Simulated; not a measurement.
# HgAs2O6, PBE: a self-consistent calculation at fixed positions

Program: an electronic-structure code (development build), plane waves with its own PAW datasets. The cell is disordered. It was generated, and needn't be a real material.

## Input

Lengths are in Å, energies in eV and positions fractional. Keys for the starting density, mixing and convergence are left out.

```yaml
crystal:
  lattice:
    - [4.331036, 0.224909, -0.086002]
    - [-0.409665, 5.943632, 0.022494]
    - [-0.257915, -0.053292, 4.092677]
  atoms:
    - { symbol: Hg, position: [0.678615, 0.998208, 0.971393] }
    - { symbol: As, position: [0.369485, 0.662725, 0.573346] }
    - { symbol: As, position: [0.703245, 0.488151, 0.101734] }
    - { symbol: O, position: [0.872444, 0.812782, 0.500141] }
    - { symbol: O, position: [0.601838, 0.30465, 0.585076] }
    - { symbol: O, position: [0.195669, 0.946531, 0.2193] }
    - { symbol: O, position: [0.190912, 0.327178, 0.202118] }
    - { symbol: O, position: [0.036214, 0.375228, 0.716457] }
    - { symbol: O, position: [0.194212, 0.076172, 0.655051] }
kpoints:
  mp_grid: { grid: [4, 3, 5], shift: [0.0, 0.5, 0.0] }
magnetization:
  spin_polarized: false
scf:
  occupations: { method: fermi_dirac }
  lower_state_search: "off"
hamiltonian:
  pseudopotentials: { kind: paw }
  xc: pbe
basis:
  ecutwfc: 420
```

## Result

- Free energy: -26907.8112 eV per cell, -2989.7568 eV per atom (its zero depends on the PAW datasets)
- Energy extrapolated to zero smearing: -26907.7142 eV per cell
- Valence electrons: 86
- k-points at the start of the run: 31
- Spin: not polarised

Electrons near each atom are the smooth valence density's integral over a sphere (radii in Å: Hg 1.40, As 1.40, O 0.95). The spheres may overlap, only waves up to 11 Å⁻¹ are summed, and the values aren't ionic charges.

| Atom | Electrons |
|---|---|
| Hg 1 | 18.44 |
| As 2 | 13.67 |
| As 3 | 13.63 |
| O 4 | 5.42 |
| O 5 | 5.37 |
| O 6 | 5.34 |
| O 7 | 5.31 |
| O 8 | 5.32 |
| O 9 | 5.26 |

Long-wave Fourier components of the smooth valence density, as the integral over the cell of the density times exp(-iG·r), in electrons:

| h k l | d, Å | Re | Im |
|---|---|---|---|
| 0 1 0 | 5.957 | 1.40 | 0.84 |
| 1 0 0 | 4.322 | -8.57 | 7.94 |
| 0 0 1 | 4.087 | 3.05 | 2.79 |
| 1 -1 0 | 3.528 | 0.75 | 5.98 |
| 1 1 0 | 3.470 | 3.92 | -3.02 |
| 0 1 -1 | 3.380 | 7.82 | -11.6 |
| 0 1 1 | 3.360 | 8.16 | -4.71 |
| 1 0 -1 | 3.101 | -4.63 | 22.3 |
| 0 2 0 | 2.978 | 14.6 | 5.76 |
| 1 0 1 | 2.853 | -0.60 | 17.8 |
| 1 -1 -1 | 2.760 | 7.27 | 6.77 |
| 1 1 -1 | 2.742 | -6.82 | 0.83 |
| 1 -1 1 | 2.589 | -14.8 | -5.21 |
| 1 1 1 | 2.557 | -15.2 | 1.53 |

This state isn't known to be the ground state.
